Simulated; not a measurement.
# WCu2S4, r2SCAN +U: a self-consistent calculation at fixed positions

Program: an electronic-structure code (development build), plane waves with its own PAW datasets. The cell is a slab in vacuum. It was generated, and needn't be a real material.

## Input

Lengths are in Å, energies in eV and positions fractional. Keys for the starting density, mixing and convergence are left out.

```yaml
crystal:
  lattice:
    - [5.410113, 0.0, 0.0]
    - [0.04968, -5.371608, 0.0]
    - [0.0, 0.0, 19.31003267]
  atoms:
    - { symbol: W, position: [0.25398, 0.261241, 0.49517467] }
    - { symbol: Cu, position: [0.773346, 0.273239, 0.50392706] }
    - { symbol: Cu, position: [0.234195, 0.750641, 0.500041] }
    - { symbol: S, position: [0.532163, 0.494813, 0.44018569] }
    - { symbol: S, position: [0.479847, 0.986819, 0.55981431] }
    - { symbol: S, position: [0.040464, 0.016817, 0.44101947] }
    - { symbol: S, position: [0.027988, 0.521864, 0.55364526] }
kpoints:
  mp_grid: { grid: [4, 4, 1], shift: [0.0, 0.5, 0.0] }
magnetization:
  spin_polarized: false
scf:
  occupations: { method: fermi_dirac, width: 0.0226 }
hamiltonian:
  pseudopotentials: { kind: paw }
  xc: r2scan
  hubbard:
    projectors: all-electron-ortho-atomic
    sites: [{ species: Cu, l: d, u_eff: 6.51 }]
efield:
  axis: 3
  dipole_correction: true
basis:
  ecutwfc: 500
```

## Result

- Free energy: -27283.1778 eV per cell, -3897.5968 eV per atom (its zero depends on the PAW datasets)
- Energy extrapolated to zero smearing: -27283.1778 eV per cell
- Valence electrons: 76
- k-points at the start of the run: 8
- Spin: not polarised

Electrons near each atom are the smooth valence density's integral over a sphere (radii in Å: W 1.40, Cu 1.40, S 1.32). The spheres may overlap, only waves up to 11 Å⁻¹ are summed, and the values aren't ionic charges.

| Atom | Electrons |
|---|---|
| W 1 | 13.18 |
| Cu 2 | 19.13 |
| Cu 3 | 19.64 |
| S 4 | 5.55 |
| S 5 | 5.49 |
| S 6 | 5.88 |
| S 7 | 5.94 |

Eigenvalues of the Hubbard occupation matrices (for one spin):

- Cu 2 3d: 0.96 0.97 0.99 0.99 0.99
- Cu 3 3d: 0.96 0.96 0.98 0.99 0.99

Long-wave Fourier components of the smooth valence density, as its integral over the cell times exp(-iG·r), in electrons:

| h k l | d, Å | Re | Im |
|---|---|---|---|
| 0 0 1 | 19.310 | -73.3 | -0.12 |
| 0 0 2 | 9.655 | 66.2 | 0.14 |
| 0 0 3 | 6.437 | -56.4 | 0.02 |
| 1 0 0 | 5.410 | 3.78 | -12.9 |
| 0 1 0 | 5.372 | -3.23 | -10.5 |
| 1 0 1 | 5.209 | -4.19 | 12.5 |
| 1 0 -1 | 5.209 | -3.52 | 12.6 |
| 0 1 1 | 5.175 | 2.77 | 10.6 |
| 0 1 -1 | 5.175 | 3.74 | 10.2 |
| 0 0 4 | 4.827 | 46.2 | -0.34 |
| 1 0 2 | 4.720 | 4.75 | -11.6 |
| 1 0 -2 | 4.720 | 3.31 | -11.7 |
| 0 1 2 | 4.694 | -2.48 | -10.1 |
| 0 1 -2 | 4.694 | -4.12 | -9.59 |

This state isn't known to be the ground state.
